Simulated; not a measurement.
# YbGe2Pd2, PBE +U: a self-consistent calculation at fixed positions

Program: an electronic-structure code (development build), plane waves with its own PAW datasets. The cell matches entry 1540945 of the Crystallography Open Database, at 0.995 times its volume per atom.

## Input

Lengths are in Å, energies in eV and positions fractional. Keys for the starting density, mixing and convergence are left out.

```yaml
crystal:
  lattice:
    - [-2.13809246, 2.13809246, 4.99126134]
    - [2.13809246, -2.13809246, 4.99126134]
    - [2.13809246, 2.13809246, -4.99126134]
  atoms:
    - { symbol: Yb, position: [0.0, 0.0, 0.0] }
    - { symbol: Ge, position: [0.375, 0.375, 0.0] }
    - { symbol: Ge, position: [0.625, 0.625, 0.0] }
    - { symbol: Pd, position: [0.75, 0.25, 0.5] }
    - { symbol: Pd, position: [0.25, 0.75, 0.5] }
kpoints:
  mp_grid: { grid: [5, 5, 6], shift: [0.0, 0.0, 0.0] }
magnetization:
  spin_polarized: true
scf:
  occupations: { method: fermi_dirac }
hamiltonian:
  pseudopotentials: { kind: paw }
  xc: pbe
  hubbard:
    projectors: all-electron-ortho-atomic
    sites: [{ species: Yb, l: f, u_eff: 6.86 }]
basis:
  ecutwfc: 420
```

## Result

- Free energy: -36333.7086 eV per cell, -7266.7417 eV per atom (its zero depends on the PAW datasets)
- Energy extrapolated to zero smearing: -36333.6618 eV per cell
- Valence electrons: 88
- k-points at the start of the run: 48
- Spin: collinear, with every site's spin moment under 0.01 μB

Electrons near each atom are the smooth valence density's integral over a sphere (radii in Å: Yb 1.40, Ge 1.40, Pd 1.40). The spheres may overlap, only waves up to 11 Å⁻¹ are summed, and the values aren't ionic charges.

| Atom | Electrons |
|---|---|
| Yb 1 | 22.09 |
| Ge 2 | 13.30 |
| Ge 3 | 13.30 |
| Pd 4 | 17.55 |
| Pd 5 | 17.55 |

Eigenvalues of the Hubbard occupation matrices (spin up; spin down):

- Yb 1 4f: 0.99 0.99 0.99 0.99 1.00 1.00 1.00; 0.99 0.99 0.99 0.99 1.00 1.00 1.00

Long-wave Fourier components of the smooth valence density, as its integral over the cell times exp(-iG·r), in electrons:

| h k l | d, Å | Re | Im |
|---|---|---|---|
| 1 1 -1 | 4.991 | -9.99 | 0.00 |
| 0 1 0 | 3.931 | 3.26 | 0.00 |
| 0 1 -1 | 3.931 | 3.26 | 0.00 |
| 1 0 0 | 3.931 | 3.26 | 0.00 |
| 1 0 -1 | 3.931 | 3.26 | 0.00 |
| 0 0 1 | 3.024 | 12.6 | 0.00 |
| 1 -1 0 | 3.024 | 12.5 | 0.00 |
| 1 2 -2 | 2.626 | 27.8 | 0.00 |
| 1 2 -1 | 2.626 | 27.7 | 0.00 |
| 2 1 -2 | 2.626 | 27.8 | 0.00 |
| 2 1 -1 | 2.626 | 27.7 | 0.00 |
| 0 2 -1 | 2.586 | 35.4 | 0.00 |
| 1 1 0 | 2.586 | 35.4 | 0.00 |
| 1 1 -2 | 2.586 | 35.4 | 0.00 |

This state isn't known to be the ground state.
